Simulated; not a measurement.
# Be9O9, PBE +U: a self-consistent calculation at fixed positions

Program: an electronic-structure code (development build), plane waves with its own PAW datasets. The cell is a slab in vacuum. It was generated, and needn't be a real material.

## Input

Lengths are in Å, energies in eV and positions fractional. Keys for the starting density, mixing and convergence are left out.

```yaml
crystal:
  lattice:
    - [8.01095827, 0.0, 0.0]
    - [-4.00547914, 6.93769337, 0.0]
    - [0.0, 0.0, 12.0]
  atoms:
    - { symbol: Be, position: [0.01152351, 0.005761755, 0.5] }
    - { symbol: Be, position: [0.0, 0.333333333, 0.5] }
    - { symbol: Be, position: [0.0, 0.666666667, 0.5] }
    - { symbol: Be, position: [0.333333333, 0.0, 0.5] }
    - { symbol: Be, position: [0.333333333, 0.333333333, 0.5] }
    - { symbol: Be, position: [0.333333333, 0.666666667, 0.5] }
    - { symbol: Be, position: [0.660904912, 0.005761755, 0.5] }
    - { symbol: Be, position: [0.666666667, 0.333333333, 0.5] }
    - { symbol: Be, position: [0.660904912, 0.655143157, 0.5] }
    - { symbol: O, position: [0.111111111, 0.222222222, 0.5] }
    - { symbol: O, position: [0.111111111, 0.555555556, 0.5] }
    - { symbol: O, position: [0.111111111, 0.888888889, 0.5] }
    - { symbol: O, position: [0.444444444, 0.222222222, 0.5] }
    - { symbol: O, position: [0.444444444, 0.555555556, 0.5] }
    - { symbol: O, position: [0.444444444, 0.888888889, 0.5] }
    - { symbol: O, position: [0.777777778, 0.222222222, 0.5] }
    - { symbol: O, position: [0.777777778, 0.555555556, 0.5] }
    - { symbol: O, position: [0.777777778, 0.888888889, 0.5], spin: 1.0 }
kpoints:
  mp_grid: { grid: [3, 3, 1], shift: [0.0, 0.0, 0.0] }
magnetization:
  spin_polarized: true
scf:
  occupations: { method: fermi_dirac, width: 0.0203 }
hamiltonian:
  pseudopotentials: { kind: paw }
  xc: pbe
  hubbard:
    projectors: all-electron-ortho-atomic
    sites: [{ species: O, l: p, u_eff: 7.91 }]
basis:
  ecutwfc: 420
total_charge: 1
```

## Result

- Free energy: -5948.4270 eV per cell, -330.4682 eV per atom (its zero depends on the PAW datasets)
- Energy extrapolated to zero smearing: -5948.4270 eV per cell
- Valence electrons: 71
- k-points at the start of the run: 3
- Spin: collinear
- Total spin moment of the cell: about 1.0 μB

Electrons near each atom are the smooth valence density's integral over a sphere (radii in Å: Be 1.31, O 0.95). The spheres may overlap, only waves up to 11 Å⁻¹ are summed, and the values aren't ionic charges. The spin moments are the program's own, from other spheres that don't overlap.

| Atom | Electrons | Spin moment, μB |
|---|---|---|
| Be 1 | 4.70 | 0.00 |
| Be 2 | 4.68 | 0.00 |
| Be 3 | 4.68 | 0.00 |
| Be 4 | 4.68 | 0.00 |
| Be 5 | 4.68 | 0.00 |
| Be 6 | 4.68 | 0.00 |
| Be 7 | 4.70 | 0.00 |
| Be 8 | 4.68 | 0.00 |
| Be 9 | 4.70 | 0.00 |
| O 10 | 6.01 | 0.00 |
| O 11 | 6.00 | 0.00 |
| O 12 | 6.01 | 0.00 |
| O 13 | 6.00 | 0.00 |
| O 14 | 6.01 | 0.00 |
| O 15 | 6.01 | 0.00 |
| O 16 | 6.01 | 0.00 |
| O 17 | 6.01 | 0.00 |
| O 18 | 5.61 | 0.67 |

Long-wave Fourier components of the smooth valence density, as its integral over the cell times exp(-iG·r), in electrons:

| h k l | d, Å | Re | Im |
|---|---|---|---|
| 0 0 1 | 12.000 | -69.0 | 0.00 |
| 0 1 0 | 6.938 | -0.46 | -0.46 |
| 1 -1 0 | 6.938 | -0.46 | -0.46 |
| 1 0 0 | 6.938 | -0.17 | -0.63 |
| 0 1 1 | 6.006 | 0.42 | 0.42 |
| 0 1 -1 | 6.006 | 0.42 | 0.42 |
| 1 0 1 | 6.006 | 0.15 | 0.58 |
| 1 0 -1 | 6.006 | 0.15 | 0.58 |
| 1 -1 1 | 6.006 | 0.42 | 0.42 |
| 1 -1 -1 | 6.006 | 0.42 | 0.42 |
| 0 0 2 | 6.000 | 63.4 | 0.00 |
| 0 1 2 | 4.538 | -0.32 | -0.32 |
| 0 1 -2 | 4.538 | -0.32 | -0.32 |
| 1 0 2 | 4.538 | -0.12 | -0.43 |

This state isn't known to be the ground state.
